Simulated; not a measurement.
# FLiAl, BLYP: a self-consistent calculation at fixed positions

Program: an electronic-structure code (development build), plane waves with its own PAW datasets. The cell is a known structure type with other elements put in, then strained and with its atoms displaced. It was generated, and needn't be a real material.

## Input

Lengths are in Å, energies in eV and positions fractional. Keys for the starting density, mixing and convergence are left out.

```yaml
crystal:
  lattice:
    - [-0.105424, 2.800071, 2.712558]
    - [2.718442, -0.031471, 2.638604]
    - [2.796881, 2.804556, -0.10991]
  atoms:
    - { symbol: F, position: [0.523148, 0.58071, 0.433105] }
    - { symbol: Li, position: [0.779969, 0.722648, 0.769069] }
    - { symbol: Al, position: [0.222195, 0.236783, 0.36167] }
kpoints:
  mp_grid: { grid: [6, 6, 6], shift: [0.5, 0.5, 0.5] }
magnetization:
  spin_polarized: false
scf:
  occupations: { method: fermi_dirac }
  lower_state_search: "off"
hamiltonian:
  pseudopotentials: { kind: paw }
  xc: blyp
basis:
  ecutwfc: 420
```

## Result

- Free energy: -1556.2131 eV per cell, -518.7377 eV per atom (its zero depends on the PAW datasets)
- Energy extrapolated to zero smearing: -1556.1958 eV per cell
- Valence electrons: 13
- k-points at the start of the run: 108
- Spin: not polarised

Electrons near each atom are the smooth valence density's integral over a sphere (radii in Å: F 0.96, Li 1.40, Al 1.40). The spheres may overlap, only waves up to 11 Å⁻¹ are summed, and the values aren't ionic charges.

| Atom | Electrons |
|---|---|
| F 1 | 6.70 |
| Li 2 | 2.74 |
| Al 3 | 1.92 |

Long-wave Fourier components of the smooth valence density, as its integral over the cell times exp(-iG·r), in electrons:

| h k l | d, Å | Re | Im |
|---|---|---|---|
| 0 0 1 | 3.291 | -5.26 | -0.87 |
| 1 0 0 | 3.283 | -5.05 | 1.98 |
| 0 1 0 | 3.167 | -5.17 | 3.88 |
| 1 1 1 | 3.120 | -5.36 | 0.00 |
| 1 0 1 | 2.818 | 3.12 | 2.16 |
| 0 1 1 | 2.806 | 3.27 | -0.33 |
| 1 1 0 | 2.726 | 2.15 | -3.24 |
| 1 0 -1 | 2.023 | 4.85 | -2.35 |
| 1 -1 0 | 1.998 | 5.12 | 0.92 |
| 1 1 2 | 1.978 | 5.27 | 0.46 |
| 0 1 -1 | 1.972 | 3.69 | -2.80 |
| 2 1 1 | 1.946 | 4.96 | -1.88 |
| 1 2 1 | 1.893 | 4.15 | -2.46 |
| 1 -1 -1 | 1.723 | -3.54 | -1.23 |

This state isn't known to be the ground state.
